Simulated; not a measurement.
# Ba3Si2As2, r2SCAN: a self-consistent calculation at fixed positions

Program: an electronic-structure code (development build), plane waves with its own PAW datasets. The cell is a known structure type with other elements put in, then strained and with its atoms displaced. It was generated, and needn't be a real material.

## Input

Lengths are in Å, energies in eV and positions fractional. Keys for the starting density, mixing and convergence are left out.

```yaml
crystal:
  lattice:
    - [-0.000586, 0.050904, 5.086818]
    - [4.253228, 0.013096, -0.000485]
    - [2.157388, 9.668257, -2.445621]
  atoms:
    - { symbol: Ba, position: [0.971983, 0.460824, 0.003116] }
    - { symbol: Si, position: [0.36702, 0.615012, 0.752335] }
    - { symbol: Si, position: [0.644343, 0.368083, 0.280189] }
    - { symbol: As, position: [0.408504, 0.034896, 0.868106] }
    - { symbol: As, position: [0.574708, 0.944389, 0.128584] }
    - { symbol: Ba, position: [0.190794, 0.763442, 0.392981] }
    - { symbol: Ba, position: [0.791566, 0.190063, 0.613548] }
kpoints:
  mp_grid: { grid: [4, 4, 2], shift: [0.5, 0.0, 0.0] }
magnetization:
  spin_polarized: false
scf:
  occupations: { method: fermi_dirac, width: 0.0664 }
  lower_state_search: "off"
hamiltonian:
  pseudopotentials: { kind: paw }
  xc: r2scan
basis:
  ecutwfc: 500
```

## Result

- Free energy: -28904.6154 eV per cell, -4129.2308 eV per atom (its zero depends on the PAW datasets)
- Energy extrapolated to zero smearing: -28904.5807 eV per cell
- Valence electrons: 68
- k-points at the start of the run: 16
- Spin: not polarised

Electrons near each atom are the smooth valence density's integral over a sphere (radii in Å: Ba 1.40, Si 1.40, As 1.40). The spheres may overlap, only waves up to 11 Å⁻¹ are summed, and the values aren't ionic charges.

| Atom | Electrons |
|---|---|
| Ba 1 | 7.37 |
| Si 2 | 3.29 |
| Si 3 | 3.15 |
| As 4 | 14.23 |
| As 5 | 14.09 |
| Ba 6 | 7.39 |
| Ba 7 | 7.39 |

Long-wave Fourier components of the smooth valence density, as its integral over the cell times exp(-iG·r), in electrons:

| h k l | d, Å | Re | Im |
|---|---|---|---|
| 0 0 1 | 9.686 | 14.2 | 0.35 |
| 1 0 0 | 4.944 | -15.2 | 0.33 |
| 1 0 -1 | 4.895 | -17.0 | 0.30 |
| 0 0 2 | 4.843 | 1.78 | 0.66 |
| 0 1 1 | 4.160 | 17.4 | 1.05 |
| 0 1 0 | 4.149 | 17.0 | 0.38 |
| 1 0 1 | 4.035 | -5.74 | -0.29 |
| 1 0 -2 | 3.957 | -11.3 | 0.40 |
| 0 1 2 | 3.562 | -4.80 | -1.81 |
| 0 1 -1 | 3.542 | 1.47 | -1.39 |
| 1 -1 -1 | 3.263 | -14.7 | 0.18 |
| 1 1 0 | 3.262 | -13.7 | -2.47 |
| 0 0 3 | 3.228 | -7.75 | -1.31 |
| 1 0 2 | 3.112 | 23.3 | 1.17 |

This state isn't known to be the ground state.
